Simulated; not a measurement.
# AuBr, B3LYP: a self-consistent calculation at fixed positions

Program: an electronic-structure code (development build), plane waves with its own PAW datasets. The system is an isolated atom, molecule or cluster in a periodic box.

## Input

Lengths are in Å, energies in eV and positions fractional. Keys for the starting density, mixing and convergence are left out.

```yaml
crystal:
  lattice:
    - [8.702576, 0.0, 0.0]
    - [0.0, 10.159309, 0.0]
    - [0.0, 0.0, 11.121172]
  atoms:
    - { symbol: Au, position: [0.46443287, 0.592157234, 0.379654519], spin: 1.0 }
    - { symbol: Br, position: [0.53556713, 0.407842766, 0.620345481], spin: -1.0 }
kpoints:
  mp_grid: { grid: [1, 1, 1], shift: [0, 0, 0] }
magnetization:
  spin_polarized: true
scf:
  occupations: { method: fermi_dirac }
hamiltonian:
  pseudopotentials: { kind: paw }
  xc: b3lyp
basis:
  ecutwfc: 420
```

## Result

- Free energy: -15955.1579 eV per cell, -7977.5790 eV per atom (its zero depends on the PAW datasets)
- Energy extrapolated to zero smearing: -15955.1577 eV per cell
- Valence electrons: 26
- k-points at the start of the run: 1
- Spin: collinear
- Total spin moment of the cell: about 0.0 μB

Electrons near each atom are the smooth valence density's integral over a sphere (radii in Å: Au 1.40, Br 1.40). The spheres may overlap, only waves up to 11 Å⁻¹ are summed, and the values aren't ionic charges. The spin moments are the program's own, from other spheres that don't overlap.

| Atom | Electrons | Spin moment, μB |
|---|---|---|
| Au 1 | 17.45 | 0.18 |
| Br 2 | 5.81 | -0.29 |

Long-wave Fourier components of the smooth valence density, as its integral over the cell times exp(-iG·r), in electrons:

| h k l | d, Å | Re | Im |
|---|---|---|---|
| 0 0 1 | 11.121 | -18.1 | -7.70 |
| 0 1 0 | 10.159 | -20.6 | 6.13 |
| 1 0 0 | 8.703 | -23.5 | -2.47 |
| 0 1 1 | 7.501 | 23.1 | 1.95 |
| 0 1 -1 | 7.501 | 5.63 | -10.7 |
| 1 0 1 | 6.854 | 12.9 | 9.08 |
| 1 0 -1 | 6.854 | 19.8 | -5.57 |
| 1 1 0 | 6.609 | 21.4 | -3.81 |
| 1 -1 0 | 6.609 | 15.9 | 7.85 |
| 1 1 1 | 5.682 | -20.1 | -4.20 |
| 1 1 -1 | 5.682 | -9.76 | 9.63 |
| 1 -1 1 | 5.682 | -0.40 | -10.7 |
| 1 -1 -1 | 5.682 | -21.7 | -0.50 |
| 0 0 2 | 5.561 | 1.39 | 10.7 |

This state isn't known to be the ground state.
